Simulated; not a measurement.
# K6B2C4, BLYP: a self-consistent calculation at fixed positions

Program: an electronic-structure code (development build), plane waves with its own PAW datasets. The cell is a known structure type with other elements put in, at an estimated volume. It was generated, and needn't be a real material.

## Input

Lengths are in Å, energies in eV and positions fractional. Keys for the starting density, mixing and convergence are left out.

```yaml
crystal:
  lattice:
    - [4.453083, 4.230476, 0.0]
    - [4.453083, -4.230476, 0.0]
    - [3.07061, 0.0, -8.005474]
  atoms:
    - { symbol: K, position: [0.15584, 0.25552, 0.51826] }
    - { symbol: K, position: [0.74448, 0.84416, 0.98174] }
    - { symbol: K, position: [0.84416, 0.74448, 0.48174] }
    - { symbol: K, position: [0.25552, 0.15584, 0.01826] }
    - { symbol: B, position: [0.71851, 0.28149, 0.75] }
    - { symbol: B, position: [0.28149, 0.71851, 0.25] }
    - { symbol: K, position: [0.34576, 0.65424, 0.75] }
    - { symbol: K, position: [0.65424, 0.34576, 0.25] }
    - { symbol: C, position: [0.59556, 0.15006, 0.64501] }
    - { symbol: C, position: [0.84994, 0.40444, 0.85499] }
    - { symbol: C, position: [0.40444, 0.84994, 0.35499] }
    - { symbol: C, position: [0.15006, 0.59556, 0.14501] }
kpoints:
  mp_grid: { grid: [3, 3, 3], shift: [0.0, 0.0, 0.5] }
magnetization:
  spin_polarized: false
scf:
  occupations: { method: fermi_dirac }
  lower_state_search: "off"
hamiltonian:
  pseudopotentials: { kind: paw }
  xc: blyp
basis:
  ecutwfc: 420
```

## Result

- Free energy: -10571.6927 eV per cell, -880.9744 eV per atom (its zero depends on the PAW datasets)
- Energy extrapolated to zero smearing: -10571.4975 eV per cell
- Valence electrons: 76
- k-points at the start of the run: 10
- Spin: not polarised

Electrons near each atom are the smooth valence density's integral over a sphere (radii in Å: K 1.40, B 1.15, C 1.06). The spheres may overlap, only waves up to 11 Å⁻¹ are summed, and the values aren't ionic charges.

| Atom | Electrons |
|---|---|
| K 1 | 7.85 |
| K 2 | 7.85 |
| K 3 | 7.85 |
| K 4 | 7.85 |
| B 5 | 2.90 |
| B 6 | 2.90 |
| K 7 | 7.83 |
| K 8 | 7.83 |
| C 9 | 3.41 |
| C 10 | 3.41 |
| C 11 | 3.41 |
| C 12 | 3.41 |

Long-wave Fourier components of the smooth valence density, as its integral over the cell times exp(-iG·r), in electrons:

| h k l | d, Å | Re | Im |
|---|---|---|---|
| 0 1 0 | 5.931 | -3.45 | 0.00 |
| 1 0 0 | 5.931 | -3.45 | 0.00 |
| 0 1 1 | 5.482 | 3.03 | 0.00 |
| 1 0 1 | 5.482 | -3.03 | 0.00 |
| 0 1 -1 | 4.272 | 1.17 | 0.00 |
| 1 0 -1 | 4.272 | -1.17 | 0.00 |
| 1 -1 0 | 4.231 | 0.17 | 0.00 |
| 1 1 0 | 4.158 | -5.60 | 0.00 |
| 0 0 2 | 4.003 | 5.13 | 0.00 |
| 0 1 2 | 3.798 | 7.60 | 0.00 |
| 1 0 2 | 3.798 | 7.60 | 0.00 |
| 1 -1 1 | 3.740 | -8.31 | 0.00 |
| 1 -1 -1 | 3.740 | 8.31 | 0.00 |
| 1 1 2 | 3.599 | -26.0 | 0.00 |

This state isn't known to be the ground state.
